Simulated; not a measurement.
# Ir4B4Y2, PBE: a self-consistent calculation at fixed positions

Program: an electronic-structure code (development build), plane waves with its own PAW datasets. The cell is strained, with displaced atoms. It was generated, and needn't be a real material.

## Input

Lengths are in Å, energies in eV and positions fractional. Keys for the starting density, mixing and convergence are left out.

```yaml
crystal:
  lattice:
    - [0.011502, 4.713542, 2.884284]
    - [-0.011711, -4.735237, 2.919168]
    - [5.499919, 0.024444, -2.901923]
  atoms:
    - { symbol: Ir, position: [0.753895, 0.522151, 0.974343] }
    - { symbol: Ir, position: [0.968156, 0.760535, 0.513357] }
    - { symbol: Ir, position: [0.269631, 0.544197, 0.973153] }
    - { symbol: Ir, position: [0.017569, 0.28067, 0.514531] }
    - { symbol: B, position: [0.703123, 0.806563, 0.245286] }
    - { symbol: B, position: [0.085434, 0.470576, 0.243121] }
    - { symbol: B, position: [0.313264, 0.218441, 0.763077] }
    - { symbol: B, position: [0.96478, 0.548752, 0.762938] }
    - { symbol: "Y", position: [0.392564, 0.119637, 0.236135] }
    - { symbol: "Y", position: [0.608097, 0.887122, 0.747756] }
kpoints:
  mp_grid: { grid: [4, 4, 4], shift: [0.0, 0.5, 0.0] }
magnetization:
  spin_polarized: false
scf:
  occupations: { method: fermi_dirac }
  lower_state_search: "off"
hamiltonian:
  pseudopotentials: { kind: paw }
  xc: pbe
basis:
  ecutwfc: 420
```

## Result

- Free energy: -56067.3515 eV per cell, -5606.7351 eV per atom (its zero depends on the PAW datasets)
- Energy extrapolated to zero smearing: -56067.2801 eV per cell
- Valence electrons: 102
- k-points at the start of the run: 32
- Spin: not polarised

Electrons near each atom are the smooth valence density's integral over a sphere (radii in Å: Ir 1.40, B 1.15, Y 1.40). The spheres may overlap, only waves up to 11 Å⁻¹ are summed, and the values aren't ionic charges.

| Atom | Electrons |
|---|---|
| Ir 1 | 16.47 |
| Ir 2 | 16.24 |
| Ir 3 | 16.73 |
| Ir 4 | 16.41 |
| B 5 | 3.08 |
| B 6 | 2.68 |
| B 7 | 3.18 |
| B 8 | 3.78 |
| Y 9 | 8.80 |
| Y 10 | 8.85 |

Long-wave Fourier components of the smooth valence density, as its integral over the cell times exp(-iG·r), in electrons:

| h k l | d, Å | Re | Im |
|---|---|---|---|
| 0 0 1 | 5.500 | 0.86 | 7.30 |
| 1 -1 0 | 4.724 | -0.57 | 0.71 |
| 0 1 -1 | 4.527 | -15.8 | 9.10 |
| 0 1 0 | 4.518 | -19.3 | 5.67 |
| 1 0 0 | 4.502 | 15.6 | 0.82 |
| 1 0 -1 | 4.494 | -20.7 | -3.79 |
| 1 -1 1 | 3.592 | -11.1 | -1.45 |
| 1 -1 -1 | 3.575 | 5.66 | -0.83 |
| 0 1 -2 | 2.952 | -23.3 | 10.8 |
| 1 0 1 | 2.945 | -25.3 | 0.36 |
| 0 1 1 | 2.945 | -22.9 | 0.13 |
| 1 0 -2 | 2.938 | 24.5 | 3.99 |
| 1 1 -1 | 2.902 | 4.88 | -0.77 |
| 0 0 2 | 2.750 | 20.8 | 2.01 |

This state isn't known to be the ground state.
